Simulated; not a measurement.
# SnYbPt, a composed functional: a self-consistent calculation at fixed positions

Program: an electronic-structure code (development build), plane waves with its own PAW datasets. The cell is a known structure type with other elements put in, at an estimated volume. It was generated, and needn't be a real material.

## Input

Lengths are in Å, energies in eV and positions fractional. Keys for the starting density, mixing and convergence are left out.

```yaml
crystal:
  lattice:
    - [0.0, 3.310569, 3.310569]
    - [3.310569, 0.0, 3.310569]
    - [3.310569, 3.310569, 0.0]
  atoms:
    - { symbol: Sn, position: [0.5, 0.5, 0.5] }
    - { symbol: Yb, position: [0.0, 0.0, 0.0] }
    - { symbol: Pt, position: [0.25, 0.25, 0.25] }
kpoints:
  mp_grid: { grid: [5, 5, 5], shift: [0.0, 0.0, 0.0] }
magnetization:
  spin_polarized: false
scf:
  occupations: { method: fermi_dirac }
  lower_state_search: "off"
hamiltonian:
  pseudopotentials: { kind: paw }
  xc: { exchange: { rpbe: 0.56, rpw86: 0.44 }, correlation: pbe }
basis:
  ecutwfc: 420
```

## Result

- Free energy: -32450.6645 eV per cell, -10816.8882 eV per atom (its zero depends on the PAW datasets)
- Energy extrapolated to zero smearing: -32450.5663 eV per cell
- Valence electrons: 56
- k-points at the start of the run: 10
- Spin: not polarised

Electrons near each atom are the smooth valence density's integral over a sphere (radii in Å: Sn 1.40, Yb 1.40, Pt 1.40). The spheres may overlap, only waves up to 11 Å⁻¹ are summed, and the values aren't ionic charges.

| Atom | Electrons |
|---|---|
| Sn 1 | 12.28 |
| Yb 2 | 22.11 |
| Pt 3 | 17.07 |

Long-wave Fourier components of the smooth valence density, as the integral over the cell of the density times exp(-iG·r), in electrons:

| h k l | d, Å | Re | Im |
|---|---|---|---|
| 0 0 1 | 3.823 | 8.80 | -13.1 |
| 0 1 0 | 3.823 | 8.80 | -13.1 |
| 1 0 0 | 3.823 | 8.80 | -13.1 |
| 1 1 1 | 3.823 | 8.80 | 13.1 |
| 0 1 1 | 3.311 | 14.3 | 0.00 |
| 1 0 1 | 3.311 | 14.3 | 0.00 |
| 1 1 0 | 3.311 | 14.3 | 0.00 |
| 0 1 -1 | 2.341 | 28.2 | 0.00 |
| 1 0 -1 | 2.341 | 28.2 | 0.00 |
| 1 1 2 | 2.341 | 28.2 | 0.00 |
| 1 2 1 | 2.341 | 28.2 | 0.00 |
| 1 -1 0 | 2.341 | 28.2 | 0.00 |
| 2 1 1 | 2.341 | 28.2 | 0.00 |
| 0 1 2 | 1.996 | 6.67 | 6.25 |

This state isn't known to be the ground state.
